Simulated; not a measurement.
# MnO2H3, r2SCAN: a self-consistent calculation at fixed positions

Program: an electronic-structure code (development build), plane waves with its own PAW datasets. The system is an isolated atom, molecule or cluster in a periodic box.

## Input

Lengths are in Å, energies in eV and positions fractional. Keys for the starting density, mixing and convergence are left out.

```yaml
crystal:
  lattice:
    - [10.577998, 0.0, 0.0]
    - [0.0, 10.549131, 0.0]
    - [0.0, 0.0, 10.755261]
  atoms:
    - { symbol: Mn, position: [0.455522552, 0.509250529, 0.502630191] }
    - { symbol: O, position: [0.635192632, 0.51978863, 0.494423761] }
    - { symbol: O, position: [0.364807368, 0.365805655, 0.443145493] }
    - { symbol: H, position: [0.376135125, 0.634194345, 0.533564972] }
    - { symbol: H, position: [0.446734222, 0.56214629, 0.358794797] }
    - { symbol: H, position: [0.459548002, 0.468874438, 0.641205203] }
kpoints:
  mp_grid: { grid: [1, 1, 1], shift: [0.0, 0.0, 0.0] }
magnetization:
  spin_polarized: false
scf:
  occupations: { method: fermi_dirac }
  lower_state_search: "off"
hamiltonian:
  pseudopotentials: { kind: paw }
  xc: r2scan
basis:
  ecutwfc: 500
```

## Result

- Free energy: -5079.0665 eV per cell, -846.5111 eV per atom (its zero depends on the PAW datasets)
- Energy extrapolated to zero smearing: -5079.0623 eV per cell
- Valence electrons: 30
- k-points at the start of the run: 1
- Spin: not polarised

Electrons near each atom are the smooth valence density's integral over a sphere (radii in Å: Mn 1.40, O 0.95, H 0.66). The spheres may overlap, only waves up to 11 Å⁻¹ are summed, and the values aren't ionic charges.

| Atom | Electrons |
|---|---|
| Mn 1 | 14.99 |
| O 2 | 5.29 |
| O 3 | 5.29 |
| H 4 | 0.61 |
| H 5 | 0.55 |
| H 6 | 0.62 |

Long-wave Fourier components of the smooth valence density, as its integral over the cell times exp(-iG·r), in electrons:

| h k l | d, Å | Re | Im |
|---|---|---|---|
| 0 0 1 | 10.755 | -27.9 | -1.85 |
| 1 0 0 | 10.578 | -24.0 | -5.14 |
| 0 1 0 | 10.549 | -26.5 | -1.99 |
| 1 0 1 | 7.542 | 21.1 | 5.57 |
| 1 0 -1 | 7.542 | 23.6 | 3.40 |
| 0 1 1 | 7.531 | 23.5 | 2.87 |
| 0 1 -1 | 7.531 | 26.0 | 0.62 |
| 1 1 0 | 7.470 | 18.5 | 4.25 |
| 1 -1 0 | 7.470 | 24.6 | 2.35 |
| 1 1 1 | 6.135 | -16.0 | -3.15 |
| 1 1 -1 | 6.135 | -18.8 | -4.13 |
| 1 -1 1 | 6.135 | -22.9 | -3.72 |
| 1 -1 -1 | 6.135 | -22.9 | -0.30 |
| 0 0 2 | 5.378 | 23.0 | 3.21 |

This state isn't known to be the ground state.
